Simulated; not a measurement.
# Bi4Ce2Au2, PBE: a self-consistent calculation at fixed positions

Program: an electronic-structure code (development build), plane waves with its own PAW datasets. The cell is strained, with displaced atoms. It was generated, and needn't be a real material.

## Input

Lengths are in Å, energies in eV and positions fractional. Keys for the starting density, mixing and convergence are left out.

```yaml
crystal:
  lattice:
    - [4.701495, -0.033327, 0.024568]
    - [-0.033327, 4.689049, 0.000176]
    - [0.052752, 0.000379, 9.982717]
  atoms:
    - { symbol: Bi, position: [0.226337, 0.280272, 0.809411] }
    - { symbol: Bi, position: [0.76368, 0.715858, 0.176524] }
    - { symbol: Ce, position: [0.717502, 0.776475, 0.761869] }
    - { symbol: Ce, position: [0.270885, 0.256654, 0.261061] }
    - { symbol: Bi, position: [0.767396, 0.263973, 0.505095] }
    - { symbol: Bi, position: [0.214874, 0.697034, 0.503442] }
    - { symbol: Au, position: [0.800244, 0.220482, 0.994737] }
    - { symbol: Au, position: [0.23659, 0.774285, 0.006273] }
kpoints:
  mp_grid: { grid: [4, 4, 2], shift: [0.5, 0.5, 0.5] }
magnetization:
  spin_polarized: false
scf:
  occupations: { method: fermi_dirac }
  lower_state_search: "off"
hamiltonian:
  pseudopotentials: { kind: paw }
  xc: pbe
basis:
  ecutwfc: 420
```

## Result

- Free energy: -89039.9823 eV per cell, -11129.9978 eV per atom (its zero depends on the PAW datasets)
- Energy extrapolated to zero smearing: -89039.7605 eV per cell
- Valence electrons: 122
- k-points at the start of the run: 16
- Spin: not polarised

Electrons near each atom are the smooth valence density's integral over a sphere (radii in Å: Bi 1.40, Ce 1.40, Au 1.40). The spheres may overlap, only waves up to 11 Å⁻¹ are summed, and the values aren't ionic charges.

| Atom | Electrons |
|---|---|
| Bi 1 | 12.92 |
| Bi 2 | 12.92 |
| Ce 3 | 9.30 |
| Ce 4 | 9.30 |
| Bi 5 | 12.92 |
| Bi 6 | 12.92 |
| Au 7 | 17.86 |
| Au 8 | 17.83 |

Long-wave Fourier components of the smooth valence density, as its integral over the cell times exp(-iG·r), in electrons:

| h k l | d, Å | Re | Im |
|---|---|---|---|
| 0 0 1 | 9.982 | 19.6 | 1.14 |
| 0 0 2 | 4.991 | 23.1 | -0.43 |
| 1 0 0 | 4.701 | 9.78 | -0.51 |
| 0 1 0 | 4.689 | -3.02 | -0.64 |
| 1 0 1 | 4.270 | 7.33 | 1.36 |
| 0 1 1 | 4.244 | 13.8 | 4.02 |
| 0 1 -1 | 4.244 | 1.66 | 0.89 |
| 1 0 -1 | 4.236 | -0.82 | 0.70 |
| 1 0 2 | 3.440 | 20.0 | 0.78 |
| 0 1 2 | 3.418 | 17.0 | 1.49 |
| 0 1 -2 | 3.417 | -12.2 | 0.22 |
| 1 0 -2 | 3.404 | -3.02 | 0.70 |
| 1 -1 0 | 3.344 | -14.2 | 6.15 |
| 0 0 3 | 3.327 | -8.64 | -1.03 |

This state isn't known to be the ground state.
